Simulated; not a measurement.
# Y2Pd4Si4, LDA with spin-orbit coupling: a self-consistent calculation at fixed positions

Program: an electronic-structure code (development build), plane waves with its own PAW datasets. The cell is strained, with displaced atoms. It was generated, and needn't be a real material.

## Input

Lengths are in Å, energies in eV and positions fractional. Keys for the starting density, mixing and convergence are left out.

```yaml
crystal:
  lattice:
    - [-2.177691, 2.157368, 5.140678]
    - [4.119266, 0.007895, -0.102271]
    - [2.193481, 6.119769, -4.986389]
  atoms:
    - { symbol: "Y", position: [0.993771, 0.989832, 0.990705] }
    - { symbol: "Y", position: [0.517134, 0.01987, 0.502334] }
    - { symbol: Pd, position: [0.151625, 0.257571, 0.677921] }
    - { symbol: Pd, position: [0.641004, 0.208288, 0.14328] }
    - { symbol: Pd, position: [0.361324, 0.686042, 0.883751] }
    - { symbol: Pd, position: [0.868999, 0.735143, 0.346486] }
    - { symbol: Si, position: [0.057973, 0.434458, 0.296758] }
    - { symbol: Si, position: [0.595675, 0.368265, 0.836124] }
    - { symbol: Si, position: [0.402669, 0.620905, 0.162976] }
    - { symbol: Si, position: [0.916145, 0.636499, 0.672094] }
kpoints:
  mp_grid: { grid: [4, 5, 3], shift: [0.5, 0.0, 0.5] }
magnetization:
  noncollinear: true
  spin_orbit: true
scf:
  occupations: { method: fermi_dirac }
hamiltonian:
  pseudopotentials: { kind: paw_fr }
  xc: lda
basis:
  ecutwfc: 420
```

## Result

- Free energy: -37321.3663 eV per cell, -3732.1366 eV per atom (its zero depends on the PAW datasets)
- Energy extrapolated to zero smearing: -37321.2842 eV per cell
- Valence electrons: 110
- k-points at the start of the run: 30
- Spin: spinor wavefunctions, with every site's spin moment under 0.01 μB

Electrons near each atom are the smooth valence density's integral over a sphere (radii in Å: Y 1.40, Pd 1.40, Si 1.40). The spheres may overlap, only waves up to 11 Å⁻¹ are summed, and the values aren't ionic charges.

| Atom | Electrons |
|---|---|
| Y 1 | 8.95 |
| Y 2 | 8.80 |
| Pd 3 | 17.62 |
| Pd 4 | 17.75 |
| Pd 5 | 17.77 |
| Pd 6 | 17.66 |
| Si 7 | 3.85 |
| Si 8 | 3.69 |
| Si 9 | 3.94 |
| Si 10 | 3.60 |

Long-wave Fourier components of the smooth valence density, as its integral over the cell times exp(-iG·r), in electrons:

| h k l | d, Å | Re | Im |
|---|---|---|---|
| 0 0 1 | 7.557 | 6.91 | -0.19 |
| 1 0 0 | 5.316 | 0.28 | 0.47 |
| 1 0 -1 | 5.044 | -43.8 | -3.66 |
| 1 0 1 | 3.878 | 20.1 | -2.38 |
| 1 -1 -1 | 3.878 | 14.6 | -0.88 |
| 0 0 2 | 3.778 | -5.78 | 2.38 |
| 0 1 0 | 3.747 | 4.03 | -0.51 |
| 1 -1 0 | 3.657 | 0.27 | 3.94 |
| 0 1 1 | 3.615 | 3.96 | -4.48 |
| 1 0 -2 | 3.575 | -9.48 | -1.90 |
| 1 -1 -2 | 3.275 | -5.78 | -5.31 |
| 0 1 -1 | 3.147 | -5.26 | 4.55 |
| 0 1 2 | 2.925 | -27.4 | -1.01 |
| 1 -1 1 | 2.910 | -28.5 | 14.0 |

This state isn't known to be the ground state.
